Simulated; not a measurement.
# Sc2Pt6, PBE: a self-consistent calculation at fixed positions

Program: an electronic-structure code (development build), plane waves with its own PAW datasets. The cell is strained, with displaced atoms. It was generated, and needn't be a real material.

## Input

Lengths are in Å, energies in eV and positions fractional. Keys for the starting density, mixing and convergence are left out.

```yaml
crystal:
  lattice:
    - [4.155479, -0.124956, -4.091011]
    - [-0.035327, 3.971059, 0.089629]
    - [4.222297, 0.054302, 4.15783]
  atoms:
    - { symbol: Sc, position: [0.011089, 0.037782, 0.003882] }
    - { symbol: Sc, position: [0.483157, 0.084063, 0.535999] }
    - { symbol: Pt, position: [0.248386, 0.50035, 0.719015] }
    - { symbol: Pt, position: [0.771241, 0.497954, 0.249087] }
    - { symbol: Pt, position: [0.995253, 0.998869, 0.485407] }
    - { symbol: Pt, position: [0.489686, 0.031379, 0.9597] }
    - { symbol: Pt, position: [0.249552, 0.504875, 0.233051] }
    - { symbol: Pt, position: [0.732866, 0.490383, 0.775964] }
kpoints:
  mp_grid: { grid: [3, 5, 3], shift: [0.0, 0.5, 0.5] }
magnetization:
  spin_polarized: false
scf:
  occupations: { method: fermi_dirac }
  lower_state_search: "off"
hamiltonian:
  pseudopotentials: { kind: paw }
  xc: pbe
basis:
  ecutwfc: 420
```

## Result

- Free energy: -79416.1762 eV per cell, -9927.0220 eV per atom (its zero depends on the PAW datasets)
- Energy extrapolated to zero smearing: -79416.0775 eV per cell
- Valence electrons: 130
- k-points at the start of the run: 23
- Spin: not polarised

Electrons near each atom are the smooth valence density's integral over a sphere (radii in Å: Sc 1.40, Pt 1.40). The spheres may overlap, only waves up to 11 Å⁻¹ are summed, and the values aren't ionic charges.

| Atom | Electrons |
|---|---|
| Sc 1 | 9.70 |
| Sc 2 | 9.93 |
| Pt 3 | 17.06 |
| Pt 4 | 16.93 |
| Pt 5 | 16.93 |
| Pt 6 | 17.08 |
| Pt 7 | 16.94 |
| Pt 8 | 17.05 |

Long-wave Fourier components of the smooth valence density, as its integral over the cell times exp(-iG·r), in electrons:

| h k l | d, Å | Re | Im |
|---|---|---|---|
| 0 0 1 | 5.924 | 1.05 | 3.93 |
| 1 0 0 | 5.826 | 0.66 | -2.39 |
| 1 0 1 | 4.188 | -11.1 | -7.42 |
| 1 0 -1 | 4.121 | -11.8 | 12.3 |
| 0 1 0 | 3.968 | -12.7 | -8.88 |
| 1 -1 0 | 3.349 | -0.07 | -5.65 |
| 0 1 1 | 3.326 | 1.63 | 2.71 |
| 0 1 -1 | 3.268 | -2.83 | -3.95 |
| 1 1 0 | 3.215 | 1.11 | 2.88 |
| 0 0 2 | 2.962 | -9.53 | 1.00 |
| 1 -1 -1 | 2.924 | -11.2 | 1.64 |
| 2 0 0 | 2.913 | -8.58 | 2.72 |
| 1 -1 1 | 2.906 | -7.77 | -3.50 |
| 1 1 1 | 2.855 | -9.79 | -8.31 |

This state isn't known to be the ground state.
